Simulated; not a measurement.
# Y2S2, CAM-B3LYP: a self-consistent calculation at fixed positions

Program: an electronic-structure code (development build), plane waves with its own PAW datasets. The cell is strained, with displaced atoms. It was generated, and needn't be a real material.

## Input

Lengths are in Å, energies in eV and positions fractional. Keys for the starting density, mixing and convergence are left out.

```yaml
crystal:
  lattice:
    - [-2.713122, 5.468062, 2.774913]
    - [2.799327, 0.03559, 2.789938]
    - [2.813932, 2.773944, 0.020984]
  atoms:
    - { symbol: "Y", position: [0.216136, 0.765327, 0.548381] }
    - { symbol: "Y", position: [0.780974, 0.271615, 0.456097] }
    - { symbol: S, position: [0.9967, 0.056778, 0.946354] }
    - { symbol: S, position: [0.525454, 0.546636, 0.935653] }
kpoints:
  mp_grid: { grid: [2, 3, 3], shift: [0, 0, 0] }
magnetization:
  spin_polarized: false
scf:
  occupations: { method: cold, width: 0.1161 }
hamiltonian:
  pseudopotentials: { kind: paw }
  xc: cam_b3lyp
basis:
  ecutwfc: 420
```

## Result

The hybrid ran on the mesh above. Its free energy and density were then corrected to a 3×5×6 mesh, by adding the change that a BLYP run showed between the two meshes.

- Free energy: -9549.3289 eV per cell, -2387.3322 eV per atom (its zero depends on the PAW datasets)
- Valence electrons: 34
- k-points at the start of the run: 10
- Spin: not polarised

Electrons near each atom are the smooth valence density's integral over a sphere (radii in Å: Y 1.40, S 1.32). The spheres may overlap, only waves up to 11 Å⁻¹ are summed, and the values aren't ionic charges.

| Atom | Electrons |
|---|---|
| Y 1 | 8.95 |
| Y 2 | 8.99 |
| S 3 | 5.73 |
| S 4 | 5.49 |

Long-wave Fourier components of the smooth valence density, as its integral over the cell times exp(-iG·r), in electrons:

| h k l | d, Å | Re | Im |
|---|---|---|---|
| 1 0 0 | 6.337 | 3.74 | 0.95 |
| 0 1 1 | 3.383 | -3.25 | 0.03 |
| 0 1 0 | 3.344 | -0.39 | -0.19 |
| 1 0 1 | 3.329 | 0.84 | 0.26 |
| 1 1 1 | 3.235 | -5.19 | 1.28 |
| 0 0 1 | 3.203 | -5.18 | 2.34 |
| 1 -1 0 | 3.180 | -5.21 | 0.18 |
| 2 0 0 | 3.169 | -4.41 | -1.07 |
| 1 -1 -1 | 2.784 | 13.0 | 0.65 |
| 1 1 0 | 2.776 | 13.5 | -2.77 |
| 2 0 1 | 2.745 | 13.7 | 1.07 |
| 2 1 1 | 2.552 | -1.07 | 0.62 |
| 1 0 -1 | 2.544 | -3.79 | 0.33 |
| 2 -1 0 | 2.515 | -3.25 | 0.40 |

This state isn't known to be the ground state.
